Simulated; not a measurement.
# ErBi3, a composed functional: a self-consistent calculation at fixed positions

Program: an electronic-structure code (development build), plane waves with its own PAW datasets. The cell is a known structure type with other elements put in, at an estimated volume. It was generated, and needn't be a real material.

## Input

Lengths are in Å, energies in eV and positions fractional. Keys for the starting density, mixing and convergence are left out.

```yaml
crystal:
  lattice:
    - [4.74570895, 0.0, 0.0]
    - [0.0, 4.74570895, 0.0]
    - [0.0, 0.0, 4.74570895]
  atoms:
    - { symbol: Er, position: [0.0, 0.0, 0.0] }
    - { symbol: Bi, position: [0.0, 0.5, 0.5] }
    - { symbol: Bi, position: [0.5, 0.0, 0.5] }
    - { symbol: Bi, position: [0.5, 0.5, 0.0] }
kpoints:
  mp_grid: { grid: [4, 4, 4], shift: [0.0, 0.0, 0.0] }
magnetization:
  spin_polarized: false
scf:
  occupations: { method: fermi_dirac }
  lower_state_search: "off"
hamiltonian:
  pseudopotentials: { kind: paw }
  xc: { exchange: slater, correlation: lyp }
basis:
  ecutwfc: 420
```

## Result

- Free energy: -47690.6554 eV per cell, -11922.6639 eV per atom (its zero depends on the PAW datasets)
- Energy extrapolated to zero smearing: -47690.3774 eV per cell
- Valence electrons: 67
- k-points at the start of the run: 10
- Spin: not polarised

Electrons near each atom are the smooth valence density's integral over a sphere (radii in Å: Er 1.40, Bi 1.40). The spheres may overlap, only waves up to 11 Å⁻¹ are summed, and the values aren't ionic charges.

| Atom | Electrons |
|---|---|
| Er 1 | 20.04 |
| Bi 2 | 12.91 |
| Bi 3 | 12.91 |
| Bi 4 | 12.91 |

Long-wave Fourier components of the smooth valence density, as its integral over the cell times exp(-iG·r), in electrons:

| h k l | d, Å | Re | Im |
|---|---|---|---|
| 0 0 1 | 4.746 | 6.84 | 0.00 |
| 0 1 0 | 4.746 | 6.84 | 0.00 |
| 1 0 0 | 4.746 | 6.84 | 0.00 |
| 0 1 1 | 3.356 | 6.68 | 0.00 |
| 0 1 -1 | 3.356 | 6.68 | 0.00 |
| 1 0 1 | 3.356 | 6.68 | 0.00 |
| 1 0 -1 | 3.356 | 6.68 | 0.00 |
| 1 1 0 | 3.356 | 6.68 | 0.00 |
| 1 -1 0 | 3.356 | 6.68 | 0.00 |
| 1 1 1 | 2.740 | 34.9 | 0.00 |
| 1 1 -1 | 2.740 | 34.9 | 0.00 |
| 1 -1 1 | 2.740 | 34.9 | 0.00 |
| 1 -1 -1 | 2.740 | 34.9 | 0.00 |
| 0 0 2 | 2.373 | 29.6 | 0.00 |

This state isn't known to be the ground state.
